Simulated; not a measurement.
# Hg2Ti4O8, LDA: a self-consistent calculation at fixed positions

Program: an electronic-structure code (development build), plane waves with its own PAW datasets. The cell is a known structure type with other elements put in, at an estimated volume. It was generated, and needn't be a real material.

## Input

Lengths are in Å, energies in eV and positions fractional. Keys for the starting density, mixing and convergence are left out.

```yaml
crystal:
  lattice:
    - [0.0, 4.4373306, 4.4373306]
    - [4.4373306, 0.0, 4.4373306]
    - [4.4373306, 4.4373306, 0.0]
  atoms:
    - { symbol: Hg, position: [0.375, 0.375, 0.375] }
    - { symbol: Hg, position: [0.625, 0.625, 0.625] }
    - { symbol: Ti, position: [0.0, 0.0, 0.0] }
    - { symbol: Ti, position: [0.5, 0.0, 0.0] }
    - { symbol: Ti, position: [0.0, 0.0, 0.5] }
    - { symbol: Ti, position: [0.0, 0.5, 0.0] }
    - { symbol: O, position: [0.22968, 0.22968, 0.22968] }
    - { symbol: O, position: [0.18904, 0.77032, 0.77032] }
    - { symbol: O, position: [0.22968, 0.22968, 0.81096] }
    - { symbol: O, position: [0.77032, 0.18904, 0.77032] }
    - { symbol: O, position: [0.81096, 0.22968, 0.22968] }
    - { symbol: O, position: [0.77032, 0.77032, 0.77032] }
    - { symbol: O, position: [0.22968, 0.81096, 0.22968] }
    - { symbol: O, position: [0.77032, 0.77032, 0.18904] }
kpoints:
  mp_grid: { grid: [4, 4, 4], shift: [0.0, 0.0, 0.0] }
magnetization:
  spin_polarized: false
scf:
  occupations: { method: fermi_dirac }
  lower_state_search: "off"
hamiltonian:
  pseudopotentials: { kind: paw }
  xc: lda
basis:
  ecutwfc: 420
```

## Result

- Free energy: -41299.2145 eV per cell, -2949.9439 eV per atom (its zero depends on the PAW datasets)
- Energy extrapolated to zero smearing: -41299.0622 eV per cell
- Valence electrons: 136
- k-points at the start of the run: 8
- Spin: not polarised

Electrons near each atom are the smooth valence density's integral over a sphere (radii in Å: Hg 1.40, Ti 1.40, O 0.95). The spheres may overlap, only waves up to 11 Å⁻¹ are summed, and the values aren't ionic charges.

| Atom | Electrons |
|---|---|
| Hg 1 | 18.61 |
| Hg 2 | 18.61 |
| Ti 3 | 11.45 |
| Ti 4 | 11.45 |
| Ti 5 | 11.45 |
| Ti 6 | 11.45 |
| O 7 | 5.68 |
| O 8 | 5.68 |
| O 9 | 5.68 |
| O 10 | 5.68 |
| O 11 | 5.68 |
| O 12 | 5.68 |
| O 13 | 5.68 |
| O 14 | 5.68 |

Long-wave Fourier components of the smooth valence density, as its integral over the cell times exp(-iG·r), in electrons:

| h k l | d, Å | Re | Im |
|---|---|---|---|
| 0 0 1 | 5.124 | 4.00 | 0.00 |
| 0 1 0 | 5.124 | 4.00 | 0.00 |
| 1 0 0 | 5.124 | 4.00 | 0.00 |
| 1 1 1 | 5.124 | -4.00 | 0.00 |
| 0 1 -1 | 3.138 | 28.3 | 0.00 |
| 1 0 -1 | 3.138 | 28.3 | 0.00 |
| 1 1 2 | 3.138 | -28.3 | 0.00 |
| 1 2 1 | 3.138 | -28.3 | 0.00 |
| 1 -1 0 | 3.138 | 28.3 | 0.00 |
| 2 1 1 | 3.138 | -28.3 | 0.00 |
| 0 1 2 | 2.676 | 26.7 | 0.00 |
| 0 2 1 | 2.676 | 26.7 | 0.00 |
| 1 0 2 | 2.676 | 26.7 | 0.00 |
| 1 1 -1 | 2.676 | -26.7 | 0.00 |

This state isn't known to be the ground state.
